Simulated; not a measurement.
# Cl2O4C6, PBE: a self-consistent calculation at fixed positions

Program: an electronic-structure code (development build), plane waves with its own PAW datasets. The cell is a known structure type with other elements put in, then strained and with its atoms displaced. It was generated, and needn't be a real material.

## Input

Lengths are in Å, energies in eV and positions fractional. Keys for the starting density, mixing and convergence are left out.

```yaml
crystal:
  lattice:
    - [4.423115, 3.893872, -0.033261]
    - [4.336553, -3.79193, 0.050026]
    - [0.651491, 0.062618, -4.991552]
  atoms:
    - { symbol: Cl, position: [0.219162, 0.248775, 0.413344] }
    - { symbol: Cl, position: [0.749936, 0.752183, 0.618488] }
    - { symbol: O, position: [0.799301, 0.387075, 0.154212] }
    - { symbol: O, position: [0.6093, 0.214417, 0.837232] }
    - { symbol: O, position: [0.229748, 0.58932, 0.817291] }
    - { symbol: O, position: [0.418501, 0.776198, 0.164737] }
    - { symbol: C, position: [0.12019, 0.128668, 0.170754] }
    - { symbol: C, position: [0.892647, 0.876351, 0.838117] }
    - { symbol: C, position: [0.891672, 0.205908, 0.068139] }
    - { symbol: C, position: [0.781009, 0.105219, 0.916988] }
    - { symbol: C, position: [0.090714, 0.795838, 0.933431] }
    - { symbol: C, position: [0.212885, 0.915811, 0.086312] }
kpoints:
  mp_grid: { grid: [3, 3, 4], shift: [0.0, 0.5, 0.5] }
magnetization:
  spin_polarized: false
scf:
  occupations: { method: fermi_dirac }
  lower_state_search: "off"
hamiltonian:
  pseudopotentials: { kind: paw }
  xc: pbe
basis:
  ecutwfc: 420
```

## Result

- Free energy: -5922.9414 eV per cell, -493.5784 eV per atom (its zero depends on the PAW datasets)
- Energy extrapolated to zero smearing: -5922.8264 eV per cell
- Valence electrons: 62
- k-points at the start of the run: 18
- Spin: not polarised

Electrons near each atom are the smooth valence density's integral over a sphere (radii in Å: Cl 1.28, O 0.95, C 1.06). The spheres may overlap, only waves up to 11 Å⁻¹ are summed, and the values aren't ionic charges.

| Atom | Electrons |
|---|---|
| Cl 1 | 6.41 |
| Cl 2 | 6.33 |
| O 3 | 5.94 |
| O 4 | 5.92 |
| O 5 | 5.50 |
| O 6 | 5.54 |
| C 7 | 4.66 |
| C 8 | 4.69 |
| C 9 | 5.71 |
| C 10 | 5.72 |
| C 11 | 4.85 |
| C 12 | 4.86 |

Long-wave Fourier components of the smooth valence density, as its integral over the cell times exp(-iG·r), in electrons:

| h k l | d, Å | Re | Im |
|---|---|---|---|
| 1 0 0 | 5.813 | 6.13 | 0.81 |
| 0 1 0 | 5.699 | 5.27 | -0.98 |
| 0 0 1 | 4.992 | 16.7 | 1.13 |
| 1 1 0 | 4.343 | 7.86 | -1.21 |
| 1 0 1 | 3.993 | -3.09 | 1.16 |
| 0 1 1 | 3.887 | -1.89 | -1.01 |
| 1 -1 0 | 3.841 | -3.83 | 2.45 |
| 0 1 -1 | 3.636 | 9.83 | 0.03 |
| 1 0 -1 | 3.610 | 8.94 | 2.42 |
| 1 1 1 | 3.505 | -5.64 | 0.29 |
| 1 1 -1 | 3.088 | 37.0 | -0.28 |
| 1 -1 1 | 3.077 | -11.8 | -0.03 |
| 1 -1 -1 | 3.013 | -12.5 | -0.77 |
| 2 0 0 | 2.906 | -12.4 | -0.42 |

This state isn't known to be the ground state.
